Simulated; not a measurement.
# As2Fe2Li2, a composed functional: a self-consistent calculation at fixed positions

Program: an electronic-structure code (development build), plane waves with its own PAW datasets. The cell is strained, with displaced atoms. It was generated, and needn't be a real material.

## Input

Lengths are in Å, energies in eV and positions fractional. Keys for the starting density, mixing and convergence are left out.

```yaml
crystal:
  lattice:
    - [3.821962, -0.01241, -0.022024]
    - [-0.01241, 3.825841, -0.076168]
    - [-0.036914, -0.127663, 6.00128]
  atoms:
    - { symbol: As, position: [0.278585, 0.260024, 0.227944] }
    - { symbol: As, position: [0.747602, 0.759597, 0.775333] }
    - { symbol: Fe, position: [0.745306, 0.249834, 0.994585] }
    - { symbol: Fe, position: [0.262974, 0.73108, 0.006067] }
    - { symbol: Li, position: [0.23206, 0.245292, 0.658509] }
    - { symbol: Li, position: [0.745258, 0.746743, 0.345786] }
kpoints:
  mp_grid: { grid: [5, 5, 3], shift: [0.5, 0.0, 0.5] }
magnetization:
  spin_polarized: false
scf:
  occupations: { method: fermi_dirac }
  lower_state_search: "off"
hamiltonian:
  pseudopotentials: { kind: paw }
  xc: { exchange: r2scan, correlation: pbesol }
basis:
  ecutwfc: 500
```

## Result

- Free energy: -19133.0245 eV per cell, -3188.8374 eV per atom (its zero depends on the PAW datasets)
- Energy extrapolated to zero smearing: -19132.9651 eV per cell
- Valence electrons: 68
- k-points at the start of the run: 38
- Spin: not polarised

Electrons near each atom are the smooth valence density's integral over a sphere (radii in Å: As 1.40, Fe 1.40, Li 1.40). The spheres may overlap, only waves up to 11 Å⁻¹ are summed, and the values aren't ionic charges.

| Atom | Electrons |
|---|---|
| As 1 | 14.52 |
| As 2 | 14.53 |
| Fe 3 | 16.15 |
| Fe 4 | 16.12 |
| Li 5 | 2.76 |
| Li 6 | 2.77 |

Long-wave Fourier components of the smooth valence density, as its integral over the cell times exp(-iG·r), in electrons:

| h k l | d, Å | Re | Im |
|---|---|---|---|
| 0 0 1 | 5.997 | 30.4 | -0.06 |
| 0 1 0 | 3.823 | -1.56 | -0.09 |
| 1 0 0 | 3.822 | -3.53 | 0.24 |
| 0 1 -1 | 3.286 | 15.6 | -1.36 |
| 1 0 -1 | 3.241 | 16.8 | -1.76 |
| 1 0 1 | 3.205 | -20.1 | 2.19 |
| 0 1 1 | 3.165 | -18.0 | 1.49 |
| 0 0 2 | 2.999 | 2.17 | 0.34 |
| 1 -1 0 | 2.712 | 0.86 | 1.64 |
| 1 1 0 | 2.694 | -0.43 | 3.10 |
| 1 1 -1 | 2.493 | 17.8 | 1.51 |
| 1 -1 1 | 2.491 | -21.1 | 1.69 |
| 1 -1 -1 | 2.452 | -17.5 | 1.55 |
| 1 1 1 | 2.423 | 21.0 | 0.94 |

This state isn't known to be the ground state.
